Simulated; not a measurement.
# S2CNi2, a composed functional: a self-consistent calculation at fixed positions

Program: an electronic-structure code (development build), plane waves with its own PAW datasets. The cell is a known structure type with other elements put in, at an estimated volume. It was generated, and needn't be a real material.

## Input

Lengths are in Å, energies in eV and positions fractional. Keys for the starting density, mixing and convergence are left out.

```yaml
crystal:
  lattice:
    - [0.0, 3.354779, 0.0]
    - [3.354779, 0.0, 0.0]
    - [1.67739, 1.67739, -5.6764]
  atoms:
    - { symbol: S, position: [0.36, 0.36, 0.28] }
    - { symbol: S, position: [0.64, 0.64, 0.72] }
    - { symbol: C, position: [0.0, 0.0, 0.0] }
    - { symbol: Ni, position: [0.75, 0.25, 0.5], spin: 2.0 }
    - { symbol: Ni, position: [0.25, 0.75, 0.5], spin: -2.0 }
kpoints:
  mp_grid: { grid: [6, 6, 3], shift: [0, 0, 0] }
magnetization:
  spin_polarized: true
scf:
  occupations: { method: fermi_dirac }
hamiltonian:
  pseudopotentials: { kind: paw }
  xc:
    exchange: pbe
    correlation: pbe
    exx: [{ coeff: 0.331, omega: 0.895 }, { coeff: 0.04 }]
basis:
  ecutwfc: 420
```

## Result

- Free energy: -13723.9042 eV per cell, -2744.7808 eV per atom (its zero depends on the PAW datasets)
- Energy extrapolated to zero smearing: -13723.8639 eV per cell
- Valence electrons: 52
- k-points at the start of the run: 34
- Spin: collinear
- Total spin moment of the cell: about -0.1 μB

Electrons near each atom are the smooth valence density's integral over a sphere (radii in Å: S 1.32, C 1.06, Ni 1.38). The spheres may overlap, only waves up to 11 Å⁻¹ are summed, and the values aren't ionic charges. The spin moments are the program's own, from other spheres that don't overlap.

| Atom | Electrons | Spin moment, μB |
|---|---|---|
| S 1 | 5.85 | 0.10 |
| S 2 | 5.85 | 0.10 |
| C 3 | 2.97 | -1.24 |
| Ni 4 | 18.97 | 0.51 |
| Ni 5 | 18.97 | 0.51 |

Long-wave Fourier components of the smooth valence density, as its integral over the cell times exp(-iG·r), in electrons:

| h k l | d, Å | Re | Im |
|---|---|---|---|
| 0 0 1 | 5.676 | -31.3 | 0.00 |
| 0 1 0 | 3.217 | -1.31 | 0.00 |
| 0 1 1 | 3.217 | -1.30 | 0.00 |
| 1 0 0 | 3.217 | -1.31 | 0.00 |
| 1 0 1 | 3.217 | -1.30 | 0.00 |
| 0 0 2 | 2.838 | 24.3 | 0.00 |
| 0 1 -1 | 2.510 | 4.75 | 0.00 |
| 1 0 -1 | 2.510 | 4.75 | 0.00 |
| 0 1 2 | 2.510 | 4.76 | 0.00 |
| 1 0 2 | 2.510 | 4.76 | 0.00 |
| 1 1 1 | 2.372 | -19.3 | 0.00 |
| 1 -1 0 | 2.372 | -19.3 | 0.00 |
| 1 1 0 | 2.189 | 23.4 | 0.00 |
| 1 1 2 | 2.189 | 23.4 | 0.00 |

This state isn't known to be the ground state.
